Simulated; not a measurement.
# InDy, PBE: a self-consistent calculation at fixed positions

Program: an electronic-structure code (development build), plane waves with its own PAW datasets. The cell matches entry 2310273 of the Crystallography Open Database, at 1.047 times its volume per atom.

## Input

Lengths are in Å, energies in eV and positions fractional. Keys for the starting density, mixing and convergence are left out.

```yaml
crystal:
  lattice:
    - [3.845271, 0.0, 0.0]
    - [0.0, 3.845271, 0.0]
    - [0.0, 0.0, 3.845271]
  atoms:
    - { symbol: In, position: [0.5, 0.5, 0.5] }
    - { symbol: Dy, position: [0.0, 0.0, 0.0] }
kpoints:
  mp_grid: { grid: [5, 5, 5], shift: [0.0, 0.0, 0.0] }
magnetization:
  spin_polarized: false
scf:
  occupations: { method: fermi_dirac }
  lower_state_search: "off"
hamiltonian:
  pseudopotentials: { kind: paw }
  xc: pbe
basis:
  ecutwfc: 420
```

## Result

- Free energy: -16200.7472 eV per cell, -8100.3736 eV per atom (its zero depends on the PAW datasets)
- Energy extrapolated to zero smearing: -16200.3579 eV per cell
- Valence electrons: 33
- k-points at the start of the run: 10
- Spin: not polarised

Electrons near each atom are the smooth valence density's integral over a sphere (radii in Å: In 1.40, Dy 1.40). The spheres may overlap, only waves up to 11 Å⁻¹ are summed, and the values aren't ionic charges.

| Atom | Electrons |
|---|---|
| In 1 | 11.47 |
| Dy 2 | 17.87 |

Long-wave Fourier components of the smooth valence density, as its integral over the cell times exp(-iG·r), in electrons:

| h k l | d, Å | Re | Im |
|---|---|---|---|
| 0 0 1 | 3.845 | 5.55 | 0.00 |
| 0 1 0 | 3.845 | 5.55 | 0.00 |
| 1 0 0 | 3.845 | 5.55 | 0.00 |
| 0 1 1 | 2.719 | 18.6 | 0.00 |
| 0 1 -1 | 2.719 | 18.6 | 0.00 |
| 1 0 1 | 2.719 | 18.6 | 0.00 |
| 1 0 -1 | 2.719 | 18.6 | 0.00 |
| 1 1 0 | 2.719 | 18.6 | 0.00 |
| 1 -1 0 | 2.719 | 18.6 | 0.00 |
| 1 1 1 | 2.220 | 4.50 | 0.00 |
| 1 1 -1 | 2.220 | 4.50 | 0.00 |
| 1 -1 1 | 2.220 | 4.50 | 0.00 |
| 1 -1 -1 | 2.220 | 4.50 | 0.00 |
| 0 0 2 | 1.923 | 12.8 | 0.00 |

This state isn't known to be the ground state.
